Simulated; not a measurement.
# O3PrCr, PBE +U: a self-consistent calculation at fixed positions

Program: an electronic-structure code (development build), plane waves with its own PAW datasets. The cell is strained, with displaced atoms. It was generated, and needn't be a real material.

## Input

Lengths are in Å, energies in eV and positions fractional. Keys for the starting density, mixing and convergence are left out.

```yaml
crystal:
  lattice:
    - [3.748911, 0.10984, -0.091232]
    - [0.10984, 3.955182, 0.110423]
    - [-0.091232, 0.110423, 3.673779]
  atoms:
    - { symbol: O, position: [0.493967, 0.511137, 0.022031] }
    - { symbol: O, position: [0.001594, 0.474707, 0.510619] }
    - { symbol: O, position: [0.514728, 0.992129, 0.520985] }
    - { symbol: Pr, position: [0.0094, 0.949967, 0.98278], spin: 2.0 }
    - { symbol: Cr, position: [0.463581, 0.490934, 0.48089], spin: -3.0 }
kpoints:
  mp_grid: { grid: [5, 5, 5], shift: [0.5, 0.5, 0.0] }
magnetization:
  spin_polarized: true
scf:
  occupations: { method: fermi_dirac }
hamiltonian:
  pseudopotentials: { kind: paw }
  xc: pbe
  hubbard:
    projectors: all-electron-ortho-atomic
    sites:
      - { species: Cr, l: d, u_eff: 2.1 }
      - { species: Pr, l: f, u_eff: 7.46 }
basis:
  ecutwfc: 420
```

## Result

- Free energy: -12016.9510 eV per cell, -2403.3902 eV per atom (its zero depends on the PAW datasets)
- Energy extrapolated to zero smearing: -12016.9498 eV per cell
- Valence electrons: 45
- k-points at the start of the run: 63
- Spin: collinear
- Total spin moment of the cell: about -1.0 μB

Electrons near each atom are the smooth valence density's integral over a sphere (radii in Å: O 0.95, Pr 1.40, Cr 1.40). The spheres may overlap, only waves up to 11 Å⁻¹ are summed, and the values aren't ionic charges. The spin moments are the program's own, from other spheres that don't overlap.

| Atom | Electrons | Spin moment, μB |
|---|---|---|
| O 1 | 5.89 | -0.06 |
| O 2 | 5.84 | -0.06 |
| O 3 | 5.75 | -0.02 |
| Pr 4 | 10.34 | 1.88 |
| Cr 5 | 15.37 | -2.01 |

Long-wave Fourier components of the smooth valence density, as the integral over the cell of the density times exp(-iG·r), in electrons:

| h k l | d, Å | Re | Im |
|---|---|---|---|
| 0 1 0 | 3.945 | -8.63 | 1.57 |
| 1 0 0 | 3.741 | -8.05 | -2.60 |
| 0 0 1 | 3.666 | -8.29 | -0.17 |
| 1 1 0 | 2.798 | 9.15 | 3.21 |
| 0 1 1 | 2.769 | 9.02 | 5.27 |
| 1 0 -1 | 2.688 | 9.11 | -0.67 |
| 1 -1 0 | 2.638 | 8.60 | 1.54 |
| 0 1 -1 | 2.608 | 8.70 | 0.28 |
| 1 0 1 | 2.553 | 8.00 | 2.90 |
| 1 1 1 | 2.229 | 6.65 | -2.75 |
| 1 -1 -1 | 2.223 | 5.83 | -1.41 |
| 1 1 -1 | 2.220 | 6.25 | 0.68 |
| 1 -1 1 | 2.067 | 5.39 | -4.42 |
| 0 2 0 | 1.972 | 17.2 | 2.89 |

This state isn't known to be the ground state. An open f shell has many self-consistent states, and a run often ends in a higher one.
